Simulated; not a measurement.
# Ce4Cu4, r2SCAN: a self-consistent calculation at fixed positions

Program: an electronic-structure code (development build), plane waves with its own PAW datasets. The cell is strained, with displaced atoms. It was generated, and needn't be a real material.

## Input

Lengths are in Å, energies in eV and positions fractional. Keys for the starting density, mixing and convergence are left out.

```yaml
crystal:
  lattice:
    - [7.271599, 0.012865, -0.010145]
    - [0.007578, 4.273583, -0.001008]
    - [-0.008839, -0.001491, 6.325231]
  atoms:
    - { symbol: Ce, position: [0.166662, 0.263695, 0.177927] }
    - { symbol: Ce, position: [0.325751, 0.713223, 0.641472] }
    - { symbol: Ce, position: [0.660899, 0.265624, 0.37594] }
    - { symbol: Ce, position: [0.846156, 0.752667, 0.845794] }
    - { symbol: Cu, position: [0.04615, 0.250465, 0.585562] }
    - { symbol: Cu, position: [0.441354, 0.739635, 0.091182] }
    - { symbol: Cu, position: [0.546733, 0.245654, 0.891924] }
    - { symbol: Cu, position: [0.952917, 0.743604, 0.388751] }
kpoints:
  mp_grid: { grid: [3, 4, 3], shift: [0.0, 0.5, 0.0] }
magnetization:
  spin_polarized: false
scf:
  occupations: { method: fermi_dirac, width: 0.0469 }
  lower_state_search: standard
hamiltonian:
  pseudopotentials: { kind: paw }
  xc: r2scan
basis:
  ecutwfc: 500
```

## Result

- Free energy: -52882.9400 eV per cell, -6610.3675 eV per atom (its zero depends on the PAW datasets)
- Energy extrapolated to zero smearing: -52882.8568 eV per cell
- Valence electrons: 124
- k-points at the start of the run: 18
- Spin: not polarised

Electrons near each atom are the smooth valence density's integral over a sphere (radii in Å: Ce 1.40, Cu 1.40). The spheres may overlap, only waves up to 11 Å⁻¹ are summed, and the values aren't ionic charges.

| Atom | Electrons |
|---|---|
| Ce 1 | 9.30 |
| Ce 2 | 9.30 |
| Ce 3 | 9.25 |
| Ce 4 | 9.25 |
| Cu 5 | 18.70 |
| Cu 6 | 18.55 |
| Cu 7 | 18.53 |
| Cu 8 | 18.65 |

Long-wave Fourier components of the smooth valence density, as the integral over the cell of the density times exp(-iG·r), in electrons:

| h k l | d, Å | Re | Im |
|---|---|---|---|
| 1 0 0 | 7.271 | 1.23 | -2.04 |
| 0 0 1 | 6.325 | -3.31 | -0.83 |
| 1 0 -1 | 4.779 | -40.8 | 2.89 |
| 1 0 1 | 4.766 | -45.0 | -4.07 |
| 0 1 0 | 4.274 | -4.20 | -0.17 |
| 1 1 0 | 3.690 | 1.90 | 2.88 |
| 1 -1 0 | 3.679 | -0.60 | 0.30 |
| 2 0 0 | 3.636 | 39.8 | 1.92 |
| 0 1 -1 | 3.542 | -16.9 | 2.63 |
| 0 1 1 | 3.540 | 19.1 | 4.84 |
| 1 1 -1 | 3.190 | 7.26 | -0.14 |
| 1 1 1 | 3.185 | 3.73 | 2.57 |
| 1 -1 -1 | 3.181 | -4.96 | 0.76 |
| 1 -1 1 | 3.179 | -4.59 | -1.72 |

This state isn't known to be the ground state. Spin polarisation was switched off, and a magnetic state may lie much lower.
